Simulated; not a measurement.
# F6KYCs2, ωPBEh: a self-consistent calculation at fixed positions

Program: an electronic-structure code (development build), plane waves with its own PAW datasets. The cell matches entry 1539460 of the Crystallography Open Database, at 0.983 times its volume per atom.

## Input

Lengths are in Å, energies in eV and positions fractional. Keys for the starting density, mixing and convergence are left out.

```yaml
crystal:
  lattice:
    - [0.0, 4.696037, 4.696037]
    - [4.696037, 0.0, 4.696037]
    - [4.696037, 4.696037, 0.0]
  atoms:
    - { symbol: F, position: [0.775, 0.225, 0.225] }
    - { symbol: F, position: [0.225, 0.775, 0.225] }
    - { symbol: F, position: [0.225, 0.775, 0.775] }
    - { symbol: F, position: [0.775, 0.225, 0.775] }
    - { symbol: F, position: [0.225, 0.225, 0.775] }
    - { symbol: F, position: [0.775, 0.775, 0.225] }
    - { symbol: K, position: [0.5, 0.5, 0.5] }
    - { symbol: "Y", position: [0.0, 0.0, 0.0] }
    - { symbol: Cs, position: [0.25, 0.25, 0.25] }
    - { symbol: Cs, position: [0.75, 0.75, 0.75] }
kpoints:
  mp_grid: { grid: [2, 2, 2], shift: [0, 0, 0] }
magnetization:
  spin_polarized: false
scf:
  occupations: { method: fermi_dirac }
hamiltonian:
  pseudopotentials: { kind: paw }
  xc: wpbeh
basis:
  ecutwfc: 420
```

## Result

The hybrid ran on the mesh above. Its free energy and density were then corrected to a 4×4×4 mesh, by adding the change that a PBE run showed between the two meshes.

- Free energy: -21601.0165 eV per cell, -2160.1016 eV per atom (its zero depends on the PAW datasets)
- Valence electrons: 80
- k-points at the start of the run: 3
- Spin: not polarised

Electrons near each atom are the smooth valence density's integral over a sphere (radii in Å: F 0.96, K 1.40, Y 1.40, Cs 1.40). The spheres may overlap, only waves up to 11 Å⁻¹ are summed, and the values aren't ionic charges.

| Atom | Electrons |
|---|---|
| F 1 | 6.76 |
| F 2 | 6.76 |
| F 3 | 6.76 |
| F 4 | 6.76 |
| F 5 | 6.76 |
| F 6 | 6.76 |
| K 7 | 7.89 |
| Y 8 | 9.28 |
| Cs 9 | 6.68 |
| Cs 10 | 6.68 |

Long-wave Fourier components of the smooth valence density, as its integral over the cell times exp(-iG·r), in electrons:

| h k l | d, Å | Re | Im |
|---|---|---|---|
| 0 0 1 | 5.423 | 7.23 | 0.00 |
| 0 1 0 | 5.423 | 7.23 | 0.00 |
| 1 0 0 | 5.423 | 7.23 | 0.00 |
| 1 1 1 | 5.423 | 7.23 | 0.00 |
| 0 1 1 | 4.696 | 17.1 | 0.00 |
| 1 0 1 | 4.696 | 17.1 | 0.00 |
| 1 1 0 | 4.696 | 17.1 | 0.00 |
| 0 1 -1 | 3.321 | 8.01 | 0.00 |
| 1 0 -1 | 3.321 | 8.01 | 0.00 |
| 1 1 2 | 3.321 | 8.01 | 0.00 |
| 1 2 1 | 3.321 | 8.01 | 0.00 |
| 1 -1 0 | 3.321 | 8.01 | 0.00 |
| 2 1 1 | 3.321 | 8.01 | 0.00 |
| 0 1 2 | 2.832 | -1.39 | 0.00 |

This state isn't known to be the ground state.
